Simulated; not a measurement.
# Pd2Ta, PBE: a self-consistent calculation at fixed positions

Program: an electronic-structure code (development build), plane waves with its own PAW datasets. The cell is a known structure type with other elements put in, then strained and with its atoms displaced. It was generated, and needn't be a real material.

## Input

Lengths are in Å, energies in eV and positions fractional. Keys for the starting density, mixing and convergence are left out.

```yaml
crystal:
  lattice:
    - [-0.002761, 3.359114, 0.028505]
    - [3.36326, -0.002761, -0.013165]
    - [1.696747, 1.642455, -4.187834]
  atoms:
    - { symbol: Pd, position: [0.317095, 0.319842, 0.343223] }
    - { symbol: Pd, position: [0.711331, 0.672556, 0.649169] }
    - { symbol: Ta, position: [0.080037, 0.041846, 0.025764] }
kpoints:
  mp_grid: { grid: [6, 6, 4], shift: [0.0, 0.5, 0.5] }
magnetization:
  spin_polarized: false
scf:
  occupations: { method: fermi_dirac }
  lower_state_search: "off"
hamiltonian:
  pseudopotentials: { kind: paw }
  xc: pbe
basis:
  ecutwfc: 420
```

## Result

- Free energy: -23878.6132 eV per cell, -7959.5377 eV per atom (its zero depends on the PAW datasets)
- Energy extrapolated to zero smearing: -23878.5823 eV per cell
- Valence electrons: 49
- k-points at the start of the run: 72
- Spin: not polarised

Electrons near each atom are the smooth valence density's integral over a sphere (radii in Å: Pd 1.40, Ta 1.40). The spheres may overlap, only waves up to 11 Å⁻¹ are summed, and the values aren't ionic charges.

| Atom | Electrons |
|---|---|
| Pd 1 | 17.68 |
| Pd 2 | 17.57 |
| Ta 3 | 11.24 |

Long-wave Fourier components of the smooth valence density, as the integral over the cell of the density times exp(-iG·r), in electrons:

| h k l | d, Å | Re | Im |
|---|---|---|---|
| 0 0 1 | 4.195 | -7.55 | -1.82 |
| 1 0 0 | 3.137 | -1.84 | -2.59 |
| 0 1 1 | 3.130 | -5.30 | -3.40 |
| 0 1 0 | 3.113 | -4.16 | -2.01 |
| 1 0 1 | 3.100 | -8.75 | -3.30 |
| 1 -1 0 | 2.378 | 22.9 | -3.20 |
| 1 1 1 | 2.375 | 21.0 | -4.48 |
| 1 0 -1 | 2.167 | 19.5 | -3.15 |
| 0 1 2 | 2.159 | 19.5 | -0.99 |
| 0 1 -1 | 2.142 | 19.9 | -0.41 |
| 1 0 2 | 2.131 | 18.7 | -3.47 |
| 0 0 2 | 2.098 | -2.02 | -1.49 |
| 1 -1 -1 | 2.085 | -6.70 | 1.17 |
| 1 1 0 | 2.072 | -8.16 | -1.86 |

This state isn't known to be the ground state.
